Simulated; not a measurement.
# S6P2Hg2, a composed functional: a self-consistent calculation at fixed positions

Program: an electronic-structure code (development build), plane waves with its own PAW datasets. The cell matches entry 1537461 of the Crystallography Open Database, at 1.044 times its volume per atom.

## Input

Lengths are in Å, energies in eV and positions fractional. Keys for the starting density, mixing and convergence are left out.

```yaml
crystal:
  lattice:
    - [6.342451, 0.0, 0.0]
    - [-3.094339, 5.548021, 0.0]
    - [-1.95498, -1.985759, 6.670428]
  atoms:
    - { symbol: S, position: [0.0761, 0.3345, 0.1901] }
    - { symbol: S, position: [0.9239, 0.6655, 0.8099] }
    - { symbol: S, position: [0.2883, 0.2543, 0.7368] }
    - { symbol: S, position: [0.7117, 0.7457, 0.2632] }
    - { symbol: S, position: [0.5024, 0.1401, 0.2804] }
    - { symbol: S, position: [0.4976, 0.8599, 0.7196] }
    - { symbol: P, position: [0.4546, 0.4375, 0.3312] }
    - { symbol: P, position: [0.5454, 0.5625, 0.6688] }
    - { symbol: Hg, position: [0.8822, 0.2511, 0.661] }
    - { symbol: Hg, position: [0.1178, 0.7489, 0.339] }
kpoints:
  mp_grid: { grid: [2, 2, 2], shift: [0, 0, 0] }
magnetization:
  spin_polarized: false
scf:
  occupations: { method: fermi_dirac }
hamiltonian:
  pseudopotentials: { kind: paw }
  xc: { exchange: pbe, correlation: pbe, exx: { coeff: 0.447 } }
basis:
  ecutwfc: 420
```

## Result

The hybrid ran on the mesh above. Its free energy and density were then corrected to a 4×4×3 mesh, by adding the change that a PBE run showed between the two meshes.

- Free energy: -34564.6035 eV per cell, -3456.4604 eV per atom (its zero depends on the PAW datasets)
- Valence electrons: 86
- k-points at the start of the run: 8
- Spin: not polarised

Electrons near each atom are the smooth valence density's integral over a sphere (radii in Å: S 1.32, P 1.39, Hg 1.40). The spheres may overlap, only waves up to 11 Å⁻¹ are summed, and the values aren't ionic charges.

| Atom | Electrons |
|---|---|
| S 1 | 5.40 |
| S 2 | 5.40 |
| S 3 | 5.42 |
| S 4 | 5.42 |
| S 5 | 5.39 |
| S 6 | 5.39 |
| P 7 | 5.28 |
| P 8 | 5.28 |
| Hg 9 | 18.46 |
| Hg 10 | 18.46 |

Long-wave Fourier components of the smooth valence density, as the integral over the cell of the density times exp(-iG·r), in electrons:

| h k l | d, Å | Re | Im |
|---|---|---|---|
| 0 0 1 | 6.670 | -21.8 | 0.00 |
| 1 -1 0 | 5.445 | -13.5 | 0.00 |
| 0 1 0 | 5.317 | -5.66 | 0.00 |
| 1 0 0 | 5.141 | 15.1 | 0.00 |
| 1 0 -1 | 5.090 | 10.5 | 0.00 |
| 0 1 -1 | 4.894 | -20.4 | 0.00 |
| 1 -1 -1 | 4.446 | 25.6 | 0.00 |
| 1 -1 1 | 4.022 | -7.75 | 0.00 |
| 0 1 1 | 3.678 | 18.9 | 0.00 |
| 1 0 1 | 3.492 | -18.9 | 0.00 |
| 1 0 -2 | 3.444 | -18.3 | 0.00 |
| 0 0 2 | 3.335 | -29.7 | 0.00 |
| 0 1 -2 | 3.278 | 26.3 | 0.00 |
| 1 1 -1 | 3.205 | -30.0 | 0.00 |

This state isn't known to be the ground state.
